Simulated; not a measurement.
# Er4Pd4Bi2, r2SCAN: a self-consistent calculation at fixed positions

Program: an electronic-structure code (development build), plane waves with its own PAW datasets. The cell is a slab in vacuum. It was generated, and needn't be a real material.

## Input

Lengths are in Å, energies in eV and positions fractional. Keys for the starting density, mixing and convergence are left out.

```yaml
crystal:
  lattice:
    - [11.180926, 0.0, 0.0]
    - [0.010515, -3.701383, 0.0]
    - [0.0, 0.0, 21.75888156]
  atoms:
    - { symbol: Er, position: [0.372421, 0.507433, 0.47728404] }
    - { symbol: Er, position: [0.704536, 0.533512, 0.56109207] }
    - { symbol: Er, position: [0.042529, 0.502929, 0.47588698] }
    - { symbol: Er, position: [0.705637, 0.501411, 0.39064508] }
    - { symbol: Pd, position: [0.586136, 0.002977, 0.48015406] }
    - { symbol: Pd, position: [0.213634, 0.0221, 0.41350021] }
    - { symbol: Pd, position: [0.828377, 0.012364, 0.46659525] }
    - { symbol: Pd, position: [0.201593, 0.971569, 0.5431389] }
    - { symbol: Bi, position: [0.447589, 0.024593, 0.60244402] }
    - { symbol: Bi, position: [0.955476, 0.009513, 0.60935492] }
kpoints:
  mp_grid: { grid: [2, 5, 1], shift: [0.0, 0.0, 0.0] }
magnetization:
  spin_polarized: false
scf:
  occupations: { method: fermi_dirac }
hamiltonian:
  pseudopotentials: { kind: paw }
  xc: r2scan
efield:
  axis: 3
  dipole_correction: true
basis:
  ecutwfc: 500
```

## Result

- Free energy: -101154.4822 eV per cell, -10115.4482 eV per atom (its zero depends on the PAW datasets)
- Energy extrapolated to zero smearing: -101153.6334 eV per cell
- Valence electrons: 190
- k-points at the start of the run: 6
- Spin: not polarised

Electrons near each atom are the smooth valence density's integral over a sphere (radii in Å: Er 1.40, Pd 1.40, Bi 1.40). The spheres may overlap, only waves up to 11 Å⁻¹ are summed, and the values aren't ionic charges.

| Atom | Electrons |
|---|---|
| Er 1 | 19.94 |
| Er 2 | 19.93 |
| Er 3 | 19.92 |
| Er 4 | 19.98 |
| Pd 5 | 17.37 |
| Pd 6 | 17.23 |
| Pd 7 | 17.33 |
| Pd 8 | 17.20 |
| Bi 9 | 12.79 |
| Bi 10 | 12.76 |

Long-wave Fourier components of the smooth valence density, as its integral over the cell times exp(-iG·r), in electrons:

| h k l | d, Å | Re | Im |
|---|---|---|---|
| 0 0 1 | 21.759 | -171 | -4.10 |
| 1 0 0 | 11.181 | -3.34 | 9.71 |
| 0 0 2 | 10.879 | 122 | 8.57 |
| 1 0 1 | 9.945 | 5.36 | -6.04 |
| 1 0 -1 | 9.945 | 0.46 | -7.09 |
| 1 0 2 | 7.797 | -4.19 | -0.68 |
| 1 0 -2 | 7.797 | 0.64 | -1.43 |
| 0 0 3 | 7.253 | -63.7 | -13.1 |
| 1 0 3 | 6.085 | -0.41 | 6.00 |
| 1 0 -3 | 6.085 | 1.12 | 11.8 |
| 2 0 0 | 5.590 | -24.8 | -13.8 |
| 0 0 4 | 5.440 | 16.1 | 16.7 |
| 2 0 1 | 5.415 | 11.9 | 31.4 |
| 2 0 -1 | 5.415 | 31.6 | -6.07 |

This state isn't known to be the ground state.
